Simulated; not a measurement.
# Ti4P4, r2SCAN: a self-consistent calculation at fixed positions

Program: an electronic-structure code (development build), plane waves with its own PAW datasets. The cell is strained, with displaced atoms. It was generated, and needn't be a real material.

## Input

Lengths are in Å, energies in eV and positions fractional. Keys for the starting density, mixing and convergence are left out.

```yaml
crystal:
  lattice:
    - [3.539843, -0.045172, -0.059647]
    - [-1.809042, 3.032377, -0.02552]
    - [-0.199501, -0.213743, 11.58775]
  atoms:
    - { symbol: Ti, position: [0.348848, 0.67732, 0.117185] }
    - { symbol: Ti, position: [0.660338, 0.271298, 0.62384] }
    - { symbol: Ti, position: [0.321443, 0.684869, 0.372592] }
    - { symbol: Ti, position: [0.721869, 0.345557, 0.868377] }
    - { symbol: P, position: [0.966016, 0.949981, 0.000775] }
    - { symbol: P, position: [0.028685, 0.062821, 0.492483] }
    - { symbol: P, position: [0.648732, 0.325578, 0.264899] }
    - { symbol: P, position: [0.323327, 0.657066, 0.759057] }
kpoints:
  mp_grid: { grid: [6, 6, 2], shift: [0.0, 0.0, 0.0] }
magnetization:
  spin_polarized: false
scf:
  occupations: { method: methfessel_paxton, width: 0.1705 }
  lower_state_search: "off"
hamiltonian:
  pseudopotentials: { kind: paw }
  xc: r2scan
basis:
  ecutwfc: 500
```

## Result

- Free energy: -13062.9124 eV per cell, -1632.8641 eV per atom (its zero depends on the PAW datasets)
- Energy extrapolated to zero smearing: -13062.9110 eV per cell
- Valence electrons: 68
- k-points at the start of the run: 40
- Spin: not polarised

Electrons near each atom are the smooth valence density's integral over a sphere (radii in Å: Ti 1.40, P 1.39). The spheres may overlap, only waves up to 11 Å⁻¹ are summed, and the values aren't ionic charges.

| Atom | Electrons |
|---|---|
| Ti 1 | 11.03 |
| Ti 2 | 11.05 |
| Ti 3 | 11.36 |
| Ti 4 | 11.30 |
| P 5 | 4.98 |
| P 6 | 4.96 |
| P 7 | 4.93 |
| P 8 | 5.02 |

Long-wave Fourier components of the smooth valence density, as its integral over the cell times exp(-iG·r), in electrons:

| h k l | d, Å | Re | Im |
|---|---|---|---|
| 0 0 1 | 11.577 | -0.06 | 0.33 |
| 0 0 2 | 5.788 | 0.02 | 1.53 |
| 0 0 3 | 3.859 | 0.72 | -1.76 |
| 1 -1 0 | 3.085 | -17.5 | 2.37 |
| 1 0 0 | 3.014 | -10.9 | 0.72 |
| 0 1 0 | 3.007 | -9.60 | -0.24 |
| 1 -1 -1 | 2.990 | -10.8 | 2.67 |
| 1 -1 1 | 2.973 | 13.4 | -1.83 |
| 1 0 -1 | 2.952 | 16.1 | -0.46 |
| 0 1 -1 | 2.938 | -17.8 | 2.47 |
| 0 0 4 | 2.894 | -21.2 | -4.02 |
| 0 1 1 | 2.885 | 12.9 | 2.90 |
| 1 0 1 | 2.883 | -13.9 | 2.72 |
| 1 -1 -2 | 2.735 | 3.18 | 1.97 |

This state isn't known to be the ground state.
